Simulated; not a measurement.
# S4Ir6Bi4, r2SCAN: a self-consistent calculation at fixed positions

Program: an electronic-structure code (development build), plane waves with its own PAW datasets. The cell is a known structure type with other elements put in, then strained and with its atoms displaced. It was generated, and needn't be a real material.

## Input

Lengths are in Å, energies in eV and positions fractional. Keys for the starting density, mixing and convergence are left out.

```yaml
crystal:
  lattice:
    - [5.415431, 4.308874, -0.227844]
    - [5.343093, -4.209713, -0.20309]
    - [0.12995, -4.242011, -5.82378]
  atoms:
    - { symbol: S, position: [0.481001, 0.752041, 0.171399] }
    - { symbol: S, position: [0.078511, 0.713784, 0.798556] }
    - { symbol: S, position: [0.525247, 0.2568, 0.828517] }
    - { symbol: S, position: [0.953591, 0.32243, 0.197028] }
    - { symbol: Ir, position: [0.999834, 0.997577, 0.492609] }
    - { symbol: Ir, position: [0.521874, 0.477071, 0.491605] }
    - { symbol: Bi, position: [0.51465, 0.261419, 0.289667] }
    - { symbol: Bi, position: [0.487968, 0.799722, 0.698276] }
    - { symbol: Ir, position: [0.243381, 0.994924, 0.193479] }
    - { symbol: Ir, position: [0.739159, 0.984742, 0.788726] }
    - { symbol: Bi, position: [0.994904, 0.255037, 0.749114] }
    - { symbol: Bi, position: [0.008819, 0.730525, 0.239004] }
    - { symbol: Ir, position: [0.799585, 0.719633, 0.525021] }
    - { symbol: Ir, position: [0.211642, 0.288694, 0.474294] }
kpoints:
  mp_grid: { grid: [3, 3, 3], shift: [0.0, 0.5, 0.0] }
magnetization:
  spin_polarized: false
scf:
  occupations: { method: fermi_dirac }
  lower_state_search: "off"
hamiltonian:
  pseudopotentials: { kind: paw }
  xc: r2scan
basis:
  ecutwfc: 500
```

## Result

- Free energy: -124957.1978 eV per cell, -8925.5141 eV per atom (its zero depends on the PAW datasets)
- Energy extrapolated to zero smearing: -124957.0913 eV per cell
- Valence electrons: 186
- k-points at the start of the run: 14
- Spin: not polarised

Electrons near each atom are the smooth valence density's integral over a sphere (radii in Å: S 1.32, Ir 1.40, Bi 1.40). The spheres may overlap, only waves up to 11 Å⁻¹ are summed, and the values aren't ionic charges.

| Atom | Electrons |
|---|---|
| S 1 | 5.83 |
| S 2 | 5.91 |
| S 3 | 5.57 |
| S 4 | 5.87 |
| Ir 5 | 16.59 |
| Ir 6 | 16.55 |
| Bi 7 | 12.99 |
| Bi 8 | 13.00 |
| Ir 9 | 16.27 |
| Ir 10 | 16.35 |
| Bi 11 | 12.99 |
| Bi 12 | 13.03 |
| Ir 13 | 16.23 |
| Ir 14 | 16.52 |

Long-wave Fourier components of the smooth valence density, as its integral over the cell times exp(-iG·r), in electrons:

| h k l | d, Å | Re | Im |
|---|---|---|---|
| 1 0 0 | 5.950 | 7.16 | 0.97 |
| 0 1 1 | 5.851 | 8.35 | 9.26 |
| 0 0 1 | 5.825 | -48.0 | -1.22 |
| 1 0 -1 | 5.714 | 26.7 | -2.14 |
| 0 1 0 | 5.662 | 20.5 | -0.13 |
| 1 1 0 | 5.370 | -1.03 | 1.90 |
| 1 -1 -1 | 4.259 | 2.34 | 4.71 |
| 1 1 1 | 4.090 | 2.44 | -7.36 |
| 1 1 -1 | 3.820 | -1.76 | 3.41 |
| 1 -1 0 | 3.446 | 31.5 | -4.11 |
| 1 0 1 | 3.434 | -24.4 | -3.62 |
| 1 -1 -2 | 3.430 | 48.5 | -8.50 |
| 0 1 2 | 3.407 | -2.29 | -5.60 |
| 2 0 -1 | 3.366 | -9.63 | 2.73 |

This state isn't known to be the ground state.
